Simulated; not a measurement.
# Al4Au4, r2SCAN: a self-consistent calculation at fixed positions

Program: an electronic-structure code (development build), plane waves with its own PAW datasets. The cell is strained, with displaced atoms. It was generated, and needn't be a real material.

## Input

Lengths are in Å, energies in eV and positions fractional. Keys for the starting density, mixing and convergence are left out.

```yaml
crystal:
  lattice:
    - [6.266176, -0.02046, -0.100946]
    - [-0.010641, 3.21832, 0.030954]
    - [-0.438868, 0.059842, 6.565774]
  atoms:
    - { symbol: Al, position: [0.341856, 0.263592, 0.908636] }
    - { symbol: Al, position: [0.67898, 0.718843, 0.084462] }
    - { symbol: Au, position: [0.459351, 0.232511, 0.309923] }
    - { symbol: Au, position: [0.50594, 0.737918, 0.711319] }
    - { symbol: Au, position: [0.029414, 0.265004, 0.167385] }
    - { symbol: Au, position: [0.98039, 0.7098, 0.775969] }
    - { symbol: Al, position: [0.838728, 0.181786, 0.532801] }
    - { symbol: Al, position: [0.166694, 0.760178, 0.449235] }
kpoints:
  mp_grid: { grid: [3, 6, 3], shift: [0.0, 0.0, 0.0] }
magnetization:
  spin_polarized: false
scf:
  occupations: { method: fermi_dirac, width: 0.1077 }
  lower_state_search: "off"
hamiltonian:
  pseudopotentials: { kind: paw }
  xc: r2scan
basis:
  ecutwfc: 500
```

## Result

- Free energy: -54817.8009 eV per cell, -6852.2251 eV per atom (its zero depends on the PAW datasets)
- Energy extrapolated to zero smearing: -54817.7694 eV per cell
- Valence electrons: 88
- k-points at the start of the run: 28
- Spin: not polarised

Electrons near each atom are the smooth valence density's integral over a sphere (radii in Å: Al 1.40, Au 1.40). The spheres may overlap, only waves up to 11 Å⁻¹ are summed, and the values aren't ionic charges.

| Atom | Electrons |
|---|---|
| Al 1 | 2.52 |
| Al 2 | 2.16 |
| Au 3 | 18.07 |
| Au 4 | 18.17 |
| Au 5 | 18.07 |
| Au 6 | 18.14 |
| Al 7 | 2.46 |
| Al 8 | 2.46 |

Long-wave Fourier components of the smooth valence density, as its integral over the cell times exp(-iG·r), in electrons:

| h k l | d, Å | Re | Im |
|---|---|---|---|
| 0 0 1 | 6.557 | 0.38 | 2.55 |
| 1 0 0 | 6.245 | 0.23 | -4.57 |
| 1 0 -1 | 4.721 | 24.2 | -0.36 |
| 1 0 1 | 4.346 | 8.40 | 0.95 |
| 0 0 2 | 3.279 | -37.0 | -3.94 |
| 0 1 0 | 3.218 | -3.73 | -0.27 |
| 2 0 0 | 3.123 | 44.7 | 3.77 |
| 1 0 -2 | 3.007 | 0.96 | 10.2 |
| 2 0 -1 | 2.914 | 1.61 | -6.93 |
| 0 1 1 | 2.910 | -43.3 | -6.29 |
| 0 1 -1 | 2.868 | 39.6 | 1.37 |
| 1 -1 0 | 2.867 | 2.59 | 0.12 |
| 1 1 0 | 2.854 | -10.5 | -0.93 |
| 1 0 2 | 2.809 | 2.50 | -6.66 |

This state isn't known to be the ground state.
